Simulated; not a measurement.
# As2Rh2La2, PBEsol: a self-consistent calculation at fixed positions

Program: an electronic-structure code (development build), plane waves with its own PAW datasets. The cell is strained, with displaced atoms. It was generated, and needn't be a real material.

## Input

Lengths are in Å, energies in eV and positions fractional. Keys for the starting density, mixing and convergence are left out.

```yaml
crystal:
  lattice:
    - [-0.012853, 4.094771, -0.019047]
    - [4.304274, -0.012853, -0.104359]
    - [2.332021, 2.074964, -7.596602]
  atoms:
    - { symbol: As, position: [0.998424, 0.007636, 0.994638] }
    - { symbol: As, position: [0.735127, 0.234165, 0.50863] }
    - { symbol: Rh, position: [0.166223, 0.182613, 0.641746] }
    - { symbol: Rh, position: [0.918773, 0.413295, 0.187626] }
    - { symbol: La, position: [0.593035, 0.599763, 0.834274] }
    - { symbol: La, position: [0.310927, 0.840795, 0.350831] }
kpoints:
  mp_grid: { grid: [5, 5, 3], shift: [0.0, 0.0, 0.5] }
magnetization:
  spin_polarized: false
scf:
  occupations: { method: fermi_dirac }
  lower_state_search: "off"
hamiltonian:
  pseudopotentials: { kind: paw }
  xc: pbesol
basis:
  ecutwfc: 420
```

## Result

- Free energy: -34632.3275 eV per cell, -5772.0546 eV per atom (its zero depends on the PAW datasets)
- Energy extrapolated to zero smearing: -34632.2652 eV per cell
- Valence electrons: 86
- k-points at the start of the run: 38
- Spin: not polarised

Electrons near each atom are the smooth valence density's integral over a sphere (radii in Å: As 1.40, Rh 1.40, La 1.40). The spheres may overlap, only waves up to 11 Å⁻¹ are summed, and the values aren't ionic charges.

| Atom | Electrons |
|---|---|
| As 1 | 14.16 |
| As 2 | 14.68 |
| Rh 3 | 16.58 |
| Rh 4 | 16.31 |
| La 5 | 8.20 |
| La 6 | 8.24 |

Long-wave Fourier components of the smooth valence density, as its integral over the cell times exp(-iG·r), in electrons:

| h k l | d, Å | Re | Im |
|---|---|---|---|
| 0 0 1 | 7.528 | -4.65 | -0.60 |
| 0 1 1 | 4.189 | 3.27 | 23.3 |
| 0 1 0 | 4.082 | 5.62 | -22.5 |
| 1 0 1 | 3.961 | 18.5 | -4.69 |
| 1 0 0 | 3.942 | 21.3 | 4.68 |
| 0 0 2 | 3.764 | 6.92 | -11.5 |
| 0 1 2 | 3.348 | -3.02 | -5.13 |
| 0 1 -1 | 3.189 | -4.30 | 5.28 |
| 1 0 2 | 3.187 | 0.83 | -7.87 |
| 1 0 -1 | 3.158 | 3.97 | 7.76 |
| 1 -1 0 | 2.975 | -0.01 | 1.55 |
| 1 1 1 | 2.956 | 0.09 | -0.09 |
| 1 -1 -1 | 2.793 | 13.9 | -22.2 |
| 1 1 2 | 2.790 | 14.0 | 23.6 |

This state isn't known to be the ground state.
